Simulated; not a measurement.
# Bi4Pb8Te4S10Se, r2SCAN: a self-consistent calculation at fixed positions

Program: an electronic-structure code (development build), plane waves with its own PAW datasets. The cell is a crystal's, with a point defect. It was generated, and needn't be a real material.

## Input

Lengths are in Å, energies in eV and positions fractional. Keys for the starting density, mixing and convergence are left out.

```yaml
crystal:
  lattice:
    - [6.443442, 3.707418, 0.027539]
    - [-2.150167, 3.711493, -0.000838]
    - [0.080794, -2.43311, 24.170775]
  atoms:
    - { symbol: Bi, position: [0.311584, 0.824905, 0.639769] }
    - { symbol: Bi, position: [0.794932, 0.359712, 0.644182] }
    - { symbol: Bi, position: [0.26239, 0.655652, 0.365162] }
    - { symbol: Bi, position: [0.734474, 0.198214, 0.363664] }
    - { symbol: Pb, position: [0.451718, 0.426698, 0.77979] }
    - { symbol: Pb, position: [0.968092, 0.846126, 0.780189] }
    - { symbol: Pb, position: [0.062449, 0.137037, 0.224044] }
    - { symbol: Pb, position: [0.516936, 0.580614, 0.235178] }
    - { symbol: Pb, position: [0.141833, 0.43668, 0.928723] }
    - { symbol: Pb, position: [0.657059, 0.955203, 0.934864] }
    - { symbol: Pb, position: [0.313487, 0.99424, 0.08666] }
    - { symbol: Pb, position: [0.833237, 0.611791, 0.076133] }
    - { symbol: Te, position: [0.456072, 0.161016, 0.555236] }
    - { symbol: Te, position: [0.91774, 0.792093, 0.563442] }
    - { symbol: Te, position: [0.089056, 0.196039, 0.443936] }
    - { symbol: Te, position: [0.599863, 0.682883, 0.441298] }
    - { symbol: S, position: [0.06803, 0.36184, 0.724462] }
    - { symbol: S, position: [0.575015, 0.818144, 0.70962] }
    - { symbol: S, position: [0.357773, 0.110724, 0.27675] }
    - { symbol: S, position: [0.912277, 0.676425, 0.288225] }
    - { symbol: S, position: [0.28888, 0.972589, 0.868387] }
    - { symbol: S, position: [0.780915, 0.425847, 0.86567] }
    - { symbol: S, position: [0.217321, 0.521703, 0.139844] }
    - { symbol: S, position: [0.729733, 0.978328, 0.142872] }
    - { symbol: S, position: [0.976518, 0.988844, 0.995482] }
    - { symbol: S, position: [0.504933, 0.460347, 0.989349] }
    - { symbol: Se, position: [0.293539, 0.746316, 0.511803] }
kpoints:
  mp_grid: { grid: [3, 4, 1], shift: [0.0, 0.0, 0.0] }
magnetization:
  spin_polarized: false
scf:
  occupations: { method: fermi_dirac }
  lower_state_search: "off"
hamiltonian:
  pseudopotentials: { kind: paw }
  xc: r2scan
basis:
  ecutwfc: 500
```

## Result

- Free energy: -187531.8179 eV per cell, -6945.6229 eV per atom (its zero depends on the PAW datasets)
- Energy extrapolated to zero smearing: -187531.6742 eV per cell
- Valence electrons: 312
- k-points at the start of the run: 7
- Spin: not polarised

Electrons near each atom are the smooth valence density's integral over a sphere (radii in Å: Bi 1.40, Pb 1.40, Te 1.40, S 1.32, Se 1.40). The spheres may overlap, only waves up to 11 Å⁻¹ are summed, and the values aren't ionic charges.

| Atom | Electrons |
|---|---|
| Bi 1 | 12.77 |
| Bi 2 | 12.66 |
| Bi 3 | 12.63 |
| Bi 4 | 12.67 |
| Pb 5 | 11.81 |
| Pb 6 | 11.91 |
| Pb 7 | 11.93 |
| Pb 8 | 11.88 |
| Pb 9 | 11.86 |
| Pb 10 | 11.89 |
| Pb 11 | 11.88 |
| Pb 12 | 12.01 |
| Te 13 | 14.27 |
| Te 14 | 14.04 |
| Te 15 | 14.00 |
| Te 16 | 14.08 |
| S 17 | 5.33 |
| S 18 | 5.33 |
| S 19 | 5.42 |
| S 20 | 5.19 |
| S 21 | 5.22 |
| S 22 | 5.18 |
| S 23 | 5.32 |
| S 24 | 5.36 |
| S 25 | 5.25 |
| S 26 | 5.22 |
| Se 27 | 15.24 |

Long-wave Fourier components of the smooth valence density, as its integral over the cell times exp(-iG·r), in electrons:

| h k l | d, Å | Re | Im |
|---|---|---|---|
| 0 0 1 | 24.174 | -32.6 | 0.17 |
| 0 0 2 | 12.087 | 19.2 | -0.65 |
| 0 0 3 | 8.058 | -4.93 | 5.16 |
| 1 0 0 | 7.427 | -5.11 | -14.3 |
| 1 0 -1 | 7.188 | 14.9 | 10.6 |
| 1 0 1 | 7.014 | 5.17 | 11.6 |
| 1 0 -2 | 6.455 | -2.15 | -4.03 |
| 1 0 2 | 6.208 | -5.26 | -5.21 |
| 0 0 4 | 6.044 | -0.01 | 1.22 |
| 1 0 -3 | 5.584 | -1.70 | 23.9 |
| 1 0 3 | 5.346 | 4.25 | 15.4 |
| 0 0 5 | 4.835 | 3.90 | 7.49 |
| 1 0 -4 | 4.792 | -1.05 | -14.2 |
| 1 0 4 | 4.590 | -5.52 | -12.5 |

This state isn't known to be the ground state.
